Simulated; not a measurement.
# Te4La2, r2SCAN: a self-consistent calculation at fixed positions

Program: an electronic-structure code (development build), plane waves with its own PAW datasets. The cell matches entry 9008337 of the Crystallography Open Database, at 1.000 times its volume per atom.

## Input

Lengths are in Å, energies in eV and positions fractional. Keys for the starting density, mixing and convergence are left out.

```yaml
crystal:
  lattice:
    - [4.556075, 0.0, 0.0]
    - [0.0, 4.556075, 0.0]
    - [0.0, 0.0, 9.176151]
  atoms:
    - { symbol: Te, position: [0.0, 0.0, 0.0] }
    - { symbol: Te, position: [0.5, 0.5, 0.0] }
    - { symbol: Te, position: [0.5, 0.0, 0.638] }
    - { symbol: Te, position: [0.0, 0.5, 0.362] }
    - { symbol: La, position: [0.5, 0.0, 0.275] }
    - { symbol: La, position: [0.0, 0.5, 0.725] }
kpoints:
  mp_grid: { grid: [4, 4, 2], shift: [0.0, 0.0, 0.0] }
magnetization:
  spin_polarized: false
scf:
  occupations: { method: fermi_dirac }
  lower_state_search: "off"
hamiltonian:
  pseudopotentials: { kind: paw }
  xc: r2scan
basis:
  ecutwfc: 500
```

## Result

- Free energy: -40518.3099 eV per cell, -6753.0516 eV per atom (its zero depends on the PAW datasets)
- Energy extrapolated to zero smearing: -40518.2969 eV per cell
- Valence electrons: 86
- k-points at the start of the run: 12
- Spin: not polarised

Electrons near each atom are the smooth valence density's integral over a sphere (radii in Å: Te 1.40, La 1.40). The spheres may overlap, only waves up to 11 Å⁻¹ are summed, and the values aren't ionic charges.

| Atom | Electrons |
|---|---|
| Te 1 | 14.11 |
| Te 2 | 14.11 |
| Te 3 | 14.24 |
| Te 4 | 14.24 |
| La 5 | 8.12 |
| La 6 | 8.12 |

Long-wave Fourier components of the smooth valence density, as its integral over the cell times exp(-iG·r), in electrons:

| h k l | d, Å | Re | Im |
|---|---|---|---|
| 0 0 1 | 9.176 | 7.47 | 0.00 |
| 0 0 2 | 4.588 | 8.04 | 0.00 |
| 0 1 1 | 4.081 | 0.00 | 6.21 |
| 0 1 -1 | 4.081 | 0.00 | -6.21 |
| 1 0 1 | 4.081 | 0.00 | -6.21 |
| 1 0 -1 | 4.081 | 0.00 | 6.21 |
| 0 1 2 | 3.233 | 0.00 | -17.1 |
| 0 1 -2 | 3.233 | 0.00 | 17.1 |
| 1 0 2 | 3.233 | 0.00 | 17.1 |
| 1 0 -2 | 3.233 | 0.00 | -17.1 |
| 1 1 0 | 3.222 | -8.95 | 0.00 |
| 1 -1 0 | 3.222 | -8.95 | 0.00 |
| 0 0 3 | 3.059 | 39.0 | 0.00 |
| 1 1 1 | 3.040 | 32.6 | 0.00 |

This state isn't known to be the ground state.
